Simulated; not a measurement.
# Zr2Cl2, PBE: a self-consistent calculation at fixed positions

Program: an electronic-structure code (development build), plane waves with its own PAW datasets. The cell is a known structure type with other elements put in, at an estimated volume. It was generated, and needn't be a real material.

## Input

Lengths are in Å, energies in eV and positions fractional. Keys for the starting density, mixing and convergence are left out.

```yaml
crystal:
  lattice:
    - [3.407275, 0.0, 0.0]
    - [-1.703637, 2.950793, 0.0]
    - [-1.703637, 0.983598, 9.101045]
  atoms:
    - { symbol: Zr, position: [0.2092, 0.7908, 0.6276] }
    - { symbol: Zr, position: [0.7908, 0.2092, 0.3724] }
    - { symbol: Cl, position: [0.3917, 0.6083, 0.1751] }
    - { symbol: Cl, position: [0.6083, 0.3917, 0.8249] }
kpoints:
  mp_grid: { grid: [6, 6, 2], shift: [0.0, 0.0, 0.5] }
magnetization:
  spin_polarized: false
scf:
  occupations: { method: fermi_dirac, width: 0.0109 }
  lower_state_search: "off"
hamiltonian:
  pseudopotentials: { kind: paw }
  xc: pbe
basis:
  ecutwfc: 420
```

## Result

- Free energy: -10531.8246 eV per cell, -2632.9561 eV per atom (its zero depends on the PAW datasets)
- Energy extrapolated to zero smearing: -10531.8240 eV per cell
- Valence electrons: 38
- k-points at the start of the run: 21
- Spin: not polarised

Electrons near each atom are the smooth valence density's integral over a sphere (radii in Å: Zr 1.40, Cl 1.28). The spheres may overlap, only waves up to 11 Å⁻¹ are summed, and the values aren't ionic charges.

| Atom | Electrons |
|---|---|
| Zr 1 | 10.00 |
| Zr 2 | 10.00 |
| Cl 3 | 6.27 |
| Cl 4 | 6.27 |

Long-wave Fourier components of the smooth valence density, as its integral over the cell times exp(-iG·r), in electrons:

| h k l | d, Å | Re | Im |
|---|---|---|---|
| 0 0 1 | 9.101 | -9.39 | 0.00 |
| 0 0 2 | 4.551 | -6.34 | 0.00 |
| 0 0 3 | 3.034 | 1.71 | 0.00 |
| 0 1 0 | 2.934 | -2.29 | 0.00 |
| 1 -1 -1 | 2.934 | -2.29 | 0.00 |
| 1 0 0 | 2.934 | -2.29 | 0.00 |
| 0 1 1 | 2.884 | -8.36 | 0.00 |
| 1 0 -1 | 2.884 | -8.36 | 0.00 |
| 1 -1 0 | 2.884 | -8.36 | 0.00 |
| 0 1 -1 | 2.708 | -0.16 | 0.00 |
| 1 -1 -2 | 2.708 | -0.16 | 0.00 |
| 1 0 1 | 2.708 | -0.16 | 0.00 |
| 0 1 2 | 2.596 | 14.6 | 0.00 |
| 1 0 -2 | 2.596 | 14.6 | 0.00 |

This state isn't known to be the ground state.
